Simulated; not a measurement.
# Ti2O6Ba2, r2SCAN +U: a self-consistent calculation at fixed positions

Program: an electronic-structure code (development build), plane waves with its own PAW datasets. The cell matches entry 1525437 of the Crystallography Open Database, at 0.971 times its volume per atom.

## Input

Lengths are in Å, energies in eV and positions fractional. Keys for the starting density, mixing and convergence are left out.

```yaml
crystal:
  lattice:
    - [7.9042949, 0.0, 0.0]
    - [0.0, 3.95214745, 0.0]
    - [0.0, 0.0, 3.98531717]
  atoms:
    - { symbol: Ti, position: [0.25, 0.5, 0.51] }
    - { symbol: Ti, position: [0.75, 0.5, 0.51] }
    - { symbol: O, position: [0.25, 0.0, 0.479] }
    - { symbol: O, position: [0.75, 0.0, 0.479] }
    - { symbol: O, position: [0.0, 0.5, 0.479] }
    - { symbol: O, position: [0.5, 0.5, 0.479] }
    - { symbol: O, position: [0.25, 0.5, 0.978] }
    - { symbol: O, position: [0.75, 0.5, 0.978] }
    - { symbol: Ba, position: [0.0, 0.0, 0.0] }
    - { symbol: Ba, position: [0.5, 0.0, 0.0] }
kpoints:
  mp_grid: { grid: [3, 5, 5], shift: [0.5, 0.0, 0.0] }
magnetization:
  spin_polarized: true
scf:
  occupations: { method: fermi_dirac }
hamiltonian:
  pseudopotentials: { kind: paw }
  xc: r2scan
  hubbard:
    projectors: all-electron-ortho-atomic
    sites: [{ species: Ti, l: d, u_eff: 1.05 }]
basis:
  ecutwfc: 500
```

## Result

- Free energy: -20365.7291 eV per cell, -2036.5729 eV per atom (its zero depends on the PAW datasets)
- Energy extrapolated to zero smearing: -20365.7291 eV per cell
- Valence electrons: 80
- k-points at the start of the run: 18
- Spin: collinear, with every site's spin moment under 0.01 μB

Electrons near each atom are the smooth valence density's integral over a sphere (radii in Å: Ti 1.40, O 0.95, Ba 1.40). The spheres may overlap, only waves up to 11 Å⁻¹ are summed, and the values aren't ionic charges.

| Atom | Electrons |
|---|---|
| Ti 1 | 11.84 |
| Ti 2 | 11.84 |
| O 3 | 5.77 |
| O 4 | 5.77 |
| O 5 | 5.77 |
| O 6 | 5.77 |
| O 7 | 5.78 |
| O 8 | 5.78 |
| Ba 9 | 7.46 |
| Ba 10 | 7.46 |

Long-wave Fourier components of the smooth valence density, as its integral over the cell times exp(-iG·r), in electrons:

| h k l | d, Å | Re | Im |
|---|---|---|---|
| 0 0 1 | 3.985 | -16.9 | -0.19 |
| 0 1 0 | 3.952 | -17.0 | 0.00 |
| 2 0 0 | 3.952 | -17.0 | 0.00 |
| 0 1 1 | 2.806 | 10.8 | -2.10 |
| 0 1 -1 | 2.806 | 10.8 | 2.10 |
| 2 0 1 | 2.806 | 10.8 | -2.10 |
| 2 0 -1 | 2.806 | 10.8 | 2.10 |
| 2 1 0 | 2.795 | 10.7 | 0.00 |
| 2 -1 0 | 2.795 | 10.7 | 0.00 |
| 2 1 1 | 2.288 | 13.9 | 3.65 |
| 2 1 -1 | 2.288 | 13.9 | -3.65 |
| 2 -1 1 | 2.288 | 13.9 | 3.65 |
| 2 -1 -1 | 2.288 | 13.9 | -3.65 |
| 0 0 2 | 1.993 | 28.8 | 3.73 |

This state isn't known to be the ground state.
